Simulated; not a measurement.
# Tb4Mn8, PBE: a self-consistent calculation at fixed positions

Program: an electronic-structure code (development build), plane waves with its own PAW datasets. The cell is a known structure type with other elements put in, then strained and with its atoms displaced. It was generated, and needn't be a real material.

## Input

Lengths are in Å, energies in eV and positions fractional. Keys for the starting density, mixing and convergence are left out.

```yaml
crystal:
  lattice:
    - [5.418725, -0.106892, -0.005152]
    - [-2.801934, 4.692026, -0.05594]
    - [-0.008472, -0.111099, 8.792651]
  atoms:
    - { symbol: Tb, position: [0.382842, 0.731284, 0.066148] }
    - { symbol: Tb, position: [0.670291, 0.369616, 0.557796] }
    - { symbol: Tb, position: [0.363718, 0.752233, 0.431182] }
    - { symbol: Tb, position: [0.692854, 0.326634, 0.960735] }
    - { symbol: Mn, position: [0.836811, 0.731553, 0.28391] }
    - { symbol: Mn, position: [0.109474, 0.811177, 0.747251] }
    - { symbol: Mn, position: [0.323531, 0.126454, 0.23801] }
    - { symbol: Mn, position: [0.126781, 0.331265, 0.770774] }
    - { symbol: Mn, position: [0.848419, 0.176989, 0.251079] }
    - { symbol: Mn, position: [0.639858, 0.863428, 0.77261] }
    - { symbol: Mn, position: [0.957858, 0.996054, 0.014006] }
    - { symbol: Mn, position: [0.022422, 0.04934, 0.534645] }
kpoints:
  mp_grid: { grid: [4, 4, 2], shift: [0.5, 0.5, 0.0] }
magnetization:
  spin_polarized: false
scf:
  occupations: { method: fermi_dirac }
  lower_state_search: "off"
hamiltonian:
  pseudopotentials: { kind: paw }
  xc: pbe
basis:
  ecutwfc: 420
```

## Result

- Free energy: -70940.0326 eV per cell, -5911.6694 eV per atom (its zero depends on the PAW datasets)
- Energy extrapolated to zero smearing: -70938.3880 eV per cell
- Valence electrons: 196
- k-points at the start of the run: 16
- Spin: not polarised

Electrons near each atom are the smooth valence density's integral over a sphere (radii in Å: Tb 1.40, Mn 1.40). The spheres may overlap, only waves up to 11 Å⁻¹ are summed, and the values aren't ionic charges.

| Atom | Electrons |
|---|---|
| Tb 1 | 17.08 |
| Tb 2 | 16.95 |
| Tb 3 | 16.99 |
| Tb 4 | 17.00 |
| Mn 5 | 14.51 |
| Mn 6 | 14.39 |
| Mn 7 | 14.50 |
| Mn 8 | 14.44 |
| Mn 9 | 14.52 |
| Mn 10 | 14.44 |
| Mn 11 | 14.55 |
| Mn 12 | 14.45 |

Long-wave Fourier components of the smooth valence density, as its integral over the cell times exp(-iG·r), in electrons:

| h k l | d, Å | Re | Im |
|---|---|---|---|
| 0 0 1 | 8.790 | 2.64 | -2.03 |
| 1 -1 0 | 4.759 | -0.16 | 5.66 |
| 0 1 0 | 4.635 | 26.1 | 4.58 |
| 1 0 0 | 4.597 | 10.3 | 9.84 |
| 0 0 2 | 4.395 | -5.84 | -0.20 |
| 1 -1 1 | 4.204 | -7.84 | 9.46 |
| 1 -1 -1 | 4.167 | 0.65 | 9.98 |
| 0 1 -1 | 4.143 | 1.39 | 7.11 |
| 1 0 -1 | 4.099 | -2.65 | -4.08 |
| 0 1 1 | 4.058 | 4.56 | -11.0 |
| 1 0 1 | 4.049 | -0.73 | 12.8 |
| 1 -1 2 | 3.246 | -14.3 | -9.27 |
| 0 1 -2 | 3.230 | -1.51 | -0.76 |
| 1 -1 -2 | 3.212 | -2.62 | 1.23 |

This state isn't known to be the ground state.
